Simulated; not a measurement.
# Cd2Cr4O8, PBE +U: a self-consistent calculation at fixed positions

Program: an electronic-structure code (development build), plane waves with its own PAW datasets. The cell is strained, with displaced atoms. It was generated, and needn't be a real material.

## Input

Lengths are in Å, energies in eV and positions fractional. Keys for the starting density, mixing and convergence are left out.

```yaml
crystal:
  lattice:
    - [-0.036891, 4.323383, 4.324299]
    - [4.284238, -0.006751, 4.294159]
    - [4.281173, 4.290178, -0.003685]
  atoms:
    - { symbol: Cd, position: [0.986696, 0.99485, 0.022899] }
    - { symbol: Cd, position: [0.26455, 0.219006, 0.261096] }
    - { symbol: Cr, position: [0.63333, 0.595357, 0.644694] }
    - { symbol: Cr, position: [0.139762, 0.609522, 0.651883] }
    - { symbol: Cr, position: [0.626593, 0.596645, 0.136769] }
    - { symbol: Cr, position: [0.614048, 0.121408, 0.622486] }
    - { symbol: O, position: [0.386851, 0.3724, 0.395051] }
    - { symbol: O, position: [0.414421, 0.862015, 0.871745] }
    - { symbol: O, position: [0.387396, 0.409274, 0.856367] }
    - { symbol: O, position: [0.845859, 0.420157, 0.838993] }
    - { symbol: O, position: [0.852561, 0.360198, 0.372923] }
    - { symbol: O, position: [0.846604, 0.88095, 0.858697] }
    - { symbol: O, position: [0.346387, 0.861911, 0.400393] }
    - { symbol: O, position: [0.878357, 0.877921, 0.409858] }
kpoints:
  mp_grid: { grid: [4, 4, 4], shift: [0.5, 0.0, 0.0] }
magnetization:
  spin_polarized: true
scf:
  occupations: { method: cold, width: 0.1612 }
hamiltonian:
  pseudopotentials: { kind: paw }
  xc: pbe
  hubbard:
    projectors: all-electron-ortho-atomic
    sites:
      - { species: Cr, l: d, u_eff: 3.43 }
      - { species: O, l: p, u_eff: 6.39 }
basis:
  ecutwfc: 420
```

## Result

- Free energy: -34534.2843 eV per cell, -2466.7346 eV per atom (its zero depends on the PAW datasets)
- Energy extrapolated to zero smearing: -34534.2843 eV per cell
- Valence electrons: 144
- k-points at the start of the run: 32
- Spin: collinear
- Total spin moment of the cell: about 0.0 μB

Electrons near each atom are the smooth valence density's integral over a sphere (radii in Å: Cd 1.40, Cr 1.40, O 0.95). The spheres may overlap, only waves up to 11 Å⁻¹ are summed, and the values aren't ionic charges. The spin moments are the program's own, from other spheres that don't overlap.

| Atom | Electrons | Spin moment, μB |
|---|---|---|
| Cd 1 | 19.14 | 0.00 |
| Cd 2 | 19.61 | 0.00 |
| Cr 3 | 13.89 | -2.28 |
| Cr 4 | 13.45 | -2.51 |
| Cr 5 | 13.38 | 2.55 |
| Cr 6 | 13.70 | 2.49 |
| O 7 | 5.85 | 0.00 |
| O 8 | 5.79 | -0.01 |
| O 9 | 5.87 | 0.00 |
| O 10 | 5.89 | -0.01 |
| O 11 | 5.81 | 0.00 |
| O 12 | 5.78 | -0.01 |
| O 13 | 5.90 | -0.01 |
| O 14 | 5.83 | 0.01 |

Long-wave Fourier components of the smooth valence density, as the integral over the cell of the density times exp(-iG·r), in electrons:

| h k l | d, Å | Re | Im |
|---|---|---|---|
| 1 0 0 | 5.012 | -4.58 | 2.93 |
| 0 1 0 | 4.966 | -1.06 | -1.32 |
| 0 0 1 | 4.961 | -2.77 | 2.31 |
| 1 1 1 | 4.955 | -3.01 | -3.42 |
| 1 1 0 | 4.311 | 4.82 | 0.55 |
| 1 0 1 | 4.310 | -1.21 | 0.96 |
| 0 1 1 | 4.301 | -5.05 | -3.67 |
| 1 -1 0 | 3.059 | 27.0 | -5.82 |
| 2 1 1 | 3.057 | 27.8 | 4.70 |
| 1 0 -1 | 3.057 | 27.0 | 5.22 |
| 0 1 -1 | 3.039 | 26.9 | 11.2 |
| 1 2 1 | 3.033 | 26.1 | -0.12 |
| 1 1 2 | 3.030 | 26.9 | 0.41 |
| 2 0 1 | 2.611 | 27.5 | 19.1 |

This state isn't known to be the ground state.
